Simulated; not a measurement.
# O6NBa2Re, LDA: a self-consistent calculation at fixed positions

Program: an electronic-structure code (development build), plane waves with its own PAW datasets. The cell is a known structure type with other elements put in, then strained and with its atoms displaced. It was generated, and needn't be a real material.

## Input

Lengths are in Å, energies in eV and positions fractional. Keys for the starting density, mixing and convergence are left out.

```yaml
crystal:
  lattice:
    - [0.074444, 3.929191, 3.919207]
    - [3.935419, 0.042133, 3.951519]
    - [3.94569, 3.971774, 0.031862]
  atoms:
    - { symbol: O, position: [0.744742, 0.260664, 0.239953] }
    - { symbol: O, position: [0.255309, 0.749993, 0.247748] }
    - { symbol: O, position: [0.251147, 0.756249, 0.743395] }
    - { symbol: O, position: [0.749906, 0.2432, 0.745433] }
    - { symbol: O, position: [0.254266, 0.250879, 0.752343] }
    - { symbol: O, position: [0.749751, 0.73942, 0.244511] }
    - { symbol: "N", position: [0.506254, 0.49951, 0.492255] }
    - { symbol: Ba, position: [0.252884, 0.247805, 0.259844] }
    - { symbol: Ba, position: [0.75456, 0.753329, 0.749576] }
    - { symbol: Re, position: [0.01494, 0.993497, 0.9915] }
kpoints:
  mp_grid: { grid: [4, 4, 4], shift: [0.0, 0.5, 0.0] }
magnetization:
  spin_polarized: false
scf:
  occupations: { method: cold, width: 0.0107 }
  lower_state_search: "off"
hamiltonian:
  pseudopotentials: { kind: paw }
  xc: lda
basis:
  ecutwfc: 420
```

## Result

- Free energy: -25869.4316 eV per cell, -2586.9432 eV per atom (its zero depends on the PAW datasets)
- Energy extrapolated to zero smearing: -25869.4315 eV per cell
- Valence electrons: 76
- k-points at the start of the run: 32
- Spin: not polarised

Electrons near each atom are the smooth valence density's integral over a sphere (radii in Å: O 0.95, N 1.02, Ba 1.40, Re 1.40). The spheres may overlap, only waves up to 11 Å⁻¹ are summed, and the values aren't ionic charges.

| Atom | Electrons |
|---|---|
| O 1 | 5.60 |
| O 2 | 5.63 |
| O 3 | 5.65 |
| O 4 | 5.60 |
| O 5 | 5.62 |
| O 6 | 5.59 |
| N 7 | 4.18 |
| Ba 8 | 7.47 |
| Ba 9 | 7.47 |
| Re 10 | 14.37 |

Long-wave Fourier components of the smooth valence density, as its integral over the cell times exp(-iG·r), in electrons:

| h k l | d, Å | Re | Im |
|---|---|---|---|
| 1 1 1 | 4.580 | 6.09 | -0.07 |
| 0 0 1 | 4.531 | 6.94 | 0.42 |
| 0 1 0 | 4.515 | 6.92 | 0.41 |
| 1 0 0 | 4.466 | 6.44 | -0.83 |
| 1 0 1 | 3.929 | 13.5 | 0.76 |
| 1 1 0 | 3.919 | 13.5 | -0.92 |
| 0 1 1 | 3.902 | 13.5 | 2.32 |
| 1 1 2 | 2.799 | 7.77 | -0.58 |
| 1 2 1 | 2.788 | 7.79 | 0.26 |
| 0 1 -1 | 2.775 | 7.61 | -1.13 |
| 2 1 1 | 2.774 | 7.62 | -1.24 |
| 1 0 -1 | 2.743 | 7.36 | -1.07 |
| 1 -1 0 | 2.739 | 7.33 | -1.80 |
| 2 1 2 | 2.385 | 3.54 | -0.26 |

This state isn't known to be the ground state.
